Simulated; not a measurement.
# Ca2Ni2Ge2H2, r2SCAN: a self-consistent calculation at fixed positions

Program: an electronic-structure code (development build), plane waves with its own PAW datasets. The cell is a crystal's, with a point defect. It was generated, and needn't be a real material. It carries a charge of -1 e.

## Input

Lengths are in Å, energies in eV and positions fractional. Keys for the starting density, mixing and convergence are left out.

```yaml
crystal:
  lattice:
    - [4.102914, 0.065107, -0.083014]
    - [0.065107, 4.100432, 0.032129]
    - [-0.161, 0.062312, 7.875433]
  atoms:
    - { symbol: Ca, position: [0.261472, 0.249137, 0.149057], spin: 0.0 }
    - { symbol: Ni, position: [0.747591, 0.754161, 0.850162], spin: 2.0 }
    - { symbol: Ca, position: [0.752085, 0.237786, 0.494453], spin: 0.0 }
    - { symbol: Ni, position: [0.247248, 0.755156, 0.493393], spin: 2.0 }
    - { symbol: Ge, position: [0.237684, 0.245744, 0.659194], spin: 0.0 }
    - { symbol: Ge, position: [0.742921, 0.744376, 0.340052], spin: 0.0 }
    - { symbol: H, position: [0.750402, 0.255579, 0.999833], spin: 0.0 }
    - { symbol: H, position: [0.233458, 0.750884, 0.999905], spin: 0.0 }
kpoints:
  mp_grid: { grid: [5, 5, 3], shift: [0.5, 0.0, 0.5] }
magnetization:
  spin_polarized: true
scf:
  occupations: { method: fermi_dirac, width: 0.0118 }
hamiltonian:
  pseudopotentials: { kind: paw }
  xc: r2scan
total_charge: -1
basis:
  ecutwfc: 500
```

## Result

- Free energy: -23958.3529 eV per cell, -2994.7941 eV per atom (its zero depends on the PAW datasets)
- Energy extrapolated to zero smearing: -23958.3517 eV per cell
- Valence electrons: 87
- k-points at the start of the run: 38
- Spin: collinear
- Total spin moment of the cell: about 1.0 μB

Electrons near each atom are the smooth valence density's integral over a sphere (radii in Å: Ca 1.40, Ni 1.38, Ge 1.40, H 0.66). The spheres may overlap, only waves up to 11 Å⁻¹ are summed, and the values aren't ionic charges. The spin moments are the program's own, from other spheres that don't overlap.

| Atom | Electrons | Spin moment, μB |
|---|---|---|
| Ca 1 | 8.45 | 0.00 |
| Ni 2 | 16.89 | 1.03 |
| Ca 3 | 9.26 | 0.00 |
| Ni 4 | 17.91 | -0.04 |
| Ge 5 | 13.15 | 0.03 |
| Ge 6 | 13.38 | -0.03 |
| H 7 | 0.61 | 0.04 |
| H 8 | 0.62 | 0.03 |

Long-wave Fourier components of the smooth valence density, as the integral over the cell of the density times exp(-iG·r), in electrons:

| h k l | d, Å | Re | Im |
|---|---|---|---|
| 0 0 1 | 7.870 | -23.0 | 5.58 |
| 1 0 0 | 4.099 | 0.11 | 0.21 |
| 0 1 0 | 4.098 | 1.37 | 16.6 |
| 0 0 2 | 3.935 | 7.76 | 9.60 |
| 1 0 -1 | 3.698 | -1.51 | 11.8 |
| 0 1 1 | 3.660 | 0.62 | -2.60 |
| 0 1 -1 | 3.610 | -2.06 | -4.20 |
| 1 0 1 | 3.576 | -0.22 | 14.4 |
| 1 1 0 | 2.946 | -17.4 | -1.05 |
| 1 0 -2 | 2.899 | 34.8 | -9.68 |
| 0 1 2 | 2.862 | -34.8 | 5.16 |
| 1 -1 0 | 2.853 | 17.2 | 0.41 |
| 0 1 -2 | 2.815 | 35.9 | 5.46 |
| 1 0 2 | 2.782 | -33.1 | -11.3 |

This state isn't known to be the ground state.
